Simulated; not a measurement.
# Co2Mn2, PBE: a self-consistent calculation at fixed positions

Program: an electronic-structure code (development build), plane waves with its own PAW datasets. The cell is a known structure type with other elements put in, at an estimated volume. It was generated, and needn't be a real material.

## Input

Lengths are in Å, energies in eV and positions fractional. Keys for the starting density, mixing and convergence are left out.

```yaml
crystal:
  lattice:
    - [2.99516017, 0.0, 0.0]
    - [0.0, 2.99516017, 0.0]
    - [0.0, 0.0, 5.67326531]
  atoms:
    - { symbol: Co, position: [0.0, 0.5, 0.65], spin: 3, spin_axis: [1.0, 0.0, 0.0] }
    - { symbol: Co, position: [0.5, 0.0, 0.35], spin: 3, spin_axis: [1.0, 0.0, 0.0] }
    - { symbol: Mn, position: [0.0, 0.5, 0.1], spin: 4.5, spin_axis: [1.0, 0.0, 0.0] }
    - { symbol: Mn, position: [0.5, 0.0, 0.9], spin: 4.5, spin_axis: [1.0, 0.0, 0.0] }
kpoints:
  mp_grid: { grid: [6, 6, 3], shift: [0.0, 0.0, 0.0] }
magnetization:
  noncollinear: true
  spin_orbit: false
  spin_spiral: { q: [0.0, 0.0, 0.5] }
scf:
  occupations: { method: fermi_dirac }
hamiltonian:
  pseudopotentials: { kind: paw }
  xc: pbe
basis:
  ecutwfc: 420
```

## Result

- Free energy: -18049.2811 eV per cell, -4512.3203 eV per atom (its zero depends on the PAW datasets)
- Energy extrapolated to zero smearing: -18049.2017 eV per cell
- Valence electrons: 64
- k-points at the start of the run: 20
- Spin: spinor wavefunctions

Electrons near each atom are the smooth valence density's integral over a sphere (radii in Å: Co 1.39, Mn 1.40). The spheres may overlap, only waves up to 11 Å⁻¹ are summed, and the values aren't ionic charges. The spin moments are the program's own, under a smooth weight round each atom that overlaps its neighbours', so an atom can show some of a neighbour's spin and they needn't add up to the total. Each is in the spiral's frame at its atom.

| Atom | Electrons | Spin moment (x, y, z), μB |
|---|---|---|
| Co 1 | 16.54 | 1.51, -0.77, 0.00 |
| Co 2 | 16.54 | 1.52, 0.76, 0.00 |
| Mn 3 | 14.92 | 0.71, 2.15, 0.00 |
| Mn 4 | 14.92 | 0.69, -2.15, 0.00 |

Long-wave Fourier components of the smooth valence density, as its integral over the cell times exp(-iG·r), in electrons:

| h k l | d, Å | Re | Im |
|---|---|---|---|
| 0 0 1 | 5.673 | 3.46 | 0.00 |
| 0 0 2 | 2.837 | -1.35 | 0.00 |
| 0 1 1 | 2.649 | 0.00 | -7.75 |
| 0 1 -1 | 2.649 | 0.00 | 7.75 |
| 1 0 1 | 2.649 | 0.00 | 7.75 |
| 1 0 -1 | 2.649 | 0.00 | -7.75 |
| 1 1 0 | 2.118 | -35.7 | 0.00 |
| 1 -1 0 | 2.118 | -35.7 | 0.00 |
| 0 1 2 | 2.060 | 0.00 | 33.1 |
| 0 1 -2 | 2.060 | 0.00 | -33.1 |
| 1 0 2 | 2.060 | 0.00 | -33.1 |
| 1 0 -2 | 2.060 | 0.00 | 33.1 |
| 1 1 1 | 1.984 | -0.87 | 0.00 |
| 1 1 -1 | 1.984 | -0.87 | 0.00 |

This state isn't known to be the ground state.
